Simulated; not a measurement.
# Pd3YbIr2, PBE: a self-consistent calculation at fixed positions

Program: an electronic-structure code (development build), plane waves with its own PAW datasets. The cell is a known structure type with other elements put in, then strained and with its atoms displaced. It was generated, and needn't be a real material.

## Input

Lengths are in Å, energies in eV and positions fractional. Keys for the starting density, mixing and convergence are left out.

```yaml
crystal:
  lattice:
    - [5.628296, 0.019962, 0.123021]
    - [-2.79686, 4.96246, -0.123449]
    - [0.074528, -0.043329, 3.327856]
  atoms:
    - { symbol: Pd, position: [0.502839, 0.008145, 0.479989] }
    - { symbol: Pd, position: [0.510744, 0.513675, 0.512173] }
    - { symbol: Pd, position: [0.98586, 0.48229, 0.473338] }
    - { symbol: Yb, position: [0.012317, 0.999056, 0.951034] }
    - { symbol: Ir, position: [0.325785, 0.654001, 0.034544] }
    - { symbol: Ir, position: [0.665357, 0.322456, 0.97347] }
kpoints:
  mp_grid: { grid: [4, 4, 5], shift: [0.0, 0.5, 0.5] }
magnetization:
  spin_polarized: false
scf:
  occupations: { method: fermi_dirac }
  lower_state_search: "off"
hamiltonian:
  pseudopotentials: { kind: paw }
  xc: pbe
basis:
  ecutwfc: 420
```

## Result

- Free energy: -58576.9959 eV per cell, -9762.8327 eV per atom (its zero depends on the PAW datasets)
- Energy extrapolated to zero smearing: -58576.8658 eV per cell
- Valence electrons: 112
- k-points at the start of the run: 40
- Spin: not polarised

Electrons near each atom are the smooth valence density's integral over a sphere (radii in Å: Pd 1.40, Yb 1.40, Ir 1.40). The spheres may overlap, only waves up to 11 Å⁻¹ are summed, and the values aren't ionic charges.

| Atom | Electrons |
|---|---|
| Pd 1 | 18.25 |
| Pd 2 | 18.22 |
| Pd 3 | 18.35 |
| Yb 4 | 22.03 |
| Ir 5 | 16.91 |
| Ir 6 | 17.02 |

Long-wave Fourier components of the smooth valence density, as its integral over the cell times exp(-iG·r), in electrons:

| h k l | d, Å | Re | Im |
|---|---|---|---|
| 0 1 0 | 4.971 | -8.61 | -2.07 |
| 1 0 0 | 4.912 | -8.22 | 0.68 |
| 1 -1 0 | 4.879 | -8.93 | -0.94 |
| 0 0 1 | 3.325 | 0.85 | 2.04 |
| 1 1 0 | 2.865 | 23.7 | -2.38 |
| 1 -2 0 | 2.845 | 23.3 | -7.27 |
| 1 -1 1 | 2.815 | 19.9 | 7.94 |
| 2 -1 0 | 2.812 | 23.1 | -2.87 |
| 0 1 -1 | 2.797 | 13.9 | -4.69 |
| 1 0 1 | 2.787 | 14.5 | 0.40 |
| 0 1 1 | 2.731 | 18.9 | 4.91 |
| 1 0 -1 | 2.720 | 19.4 | -6.70 |
| 1 -1 -1 | 2.684 | 12.7 | -9.58 |
| 0 2 0 | 2.486 | 35.5 | -1.50 |

This state isn't known to be the ground state.
